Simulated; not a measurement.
# Ba2Pd4Sn4, PBE: a self-consistent calculation at fixed positions

Program: an electronic-structure code (development build), plane waves with its own PAW datasets. The cell is a known structure type with other elements put in, then strained and with its atoms displaced. It was generated, and needn't be a real material.

## Input

Lengths are in Å, energies in eV and positions fractional. Keys for the starting density, mixing and convergence are left out.

```yaml
crystal:
  lattice:
    - [4.586801, 0.069655, -0.089331]
    - [0.069655, 4.749579, 0.069415]
    - [-0.208964, 0.162376, 11.087745]
  atoms:
    - { symbol: Ba, position: [0.286382, 0.241063, 0.755567] }
    - { symbol: Ba, position: [0.764223, 0.766959, 0.250178] }
    - { symbol: Pd, position: [0.230427, 0.230552, 0.132359] }
    - { symbol: Pd, position: [0.750171, 0.745446, 0.876959] }
    - { symbol: Pd, position: [0.737837, 0.236261, 0.488142] }
    - { symbol: Pd, position: [0.286943, 0.742341, 0.50832] }
    - { symbol: Sn, position: [0.272055, 0.251678, 0.36376] }
    - { symbol: Sn, position: [0.802591, 0.722244, 0.625265] }
    - { symbol: Sn, position: [0.732496, 0.22415, 0.012405] }
    - { symbol: Sn, position: [0.287767, 0.776612, 0.009847] }
kpoints:
  mp_grid: { grid: [4, 4, 2], shift: [0.0, 0.5, 0.0] }
magnetization:
  spin_polarized: false
scf:
  occupations: { method: fermi_dirac }
  lower_state_search: "off"
hamiltonian:
  pseudopotentials: { kind: paw }
  xc: pbe
basis:
  ecutwfc: 420
```

## Result

- Free energy: -63893.4730 eV per cell, -6389.3473 eV per atom (its zero depends on the PAW datasets)
- Energy extrapolated to zero smearing: -63893.3665 eV per cell
- Valence electrons: 148
- k-points at the start of the run: 16
- Spin: not polarised

Electrons near each atom are the smooth valence density's integral over a sphere (radii in Å: Ba 1.40, Pd 1.40, Sn 1.40). The spheres may overlap, only waves up to 11 Å⁻¹ are summed, and the values aren't ionic charges.

| Atom | Electrons |
|---|---|
| Ba 1 | 7.39 |
| Ba 2 | 7.42 |
| Pd 3 | 17.49 |
| Pd 4 | 17.33 |
| Pd 5 | 17.28 |
| Pd 6 | 17.27 |
| Sn 7 | 12.40 |
| Sn 8 | 12.34 |
| Sn 9 | 12.37 |
| Sn 10 | 12.37 |

Long-wave Fourier components of the smooth valence density, as its integral over the cell times exp(-iG·r), in electrons:

| h k l | d, Å | Re | Im |
|---|---|---|---|
| 0 0 1 | 11.078 | -1.80 | -3.59 |
| 0 0 2 | 5.539 | 37.5 | -2.09 |
| 0 1 0 | 4.746 | 4.55 | -0.03 |
| 1 0 0 | 4.583 | -5.23 | 0.38 |
| 0 1 1 | 4.411 | -21.6 | -3.50 |
| 0 1 -1 | 4.316 | 31.8 | 3.48 |
| 1 0 -1 | 4.294 | 22.9 | -0.34 |
| 1 0 1 | 4.178 | -21.7 | 0.75 |
| 0 0 3 | 3.693 | -13.3 | -1.48 |
| 0 1 2 | 3.659 | -1.75 | 2.36 |
| 1 0 -2 | 3.600 | 4.39 | 8.52 |
| 0 1 -2 | 3.552 | 7.04 | 3.57 |
| 1 0 2 | 3.465 | -17.3 | -2.26 |
| 1 1 0 | 3.349 | -8.84 | -0.58 |

This state isn't known to be the ground state.
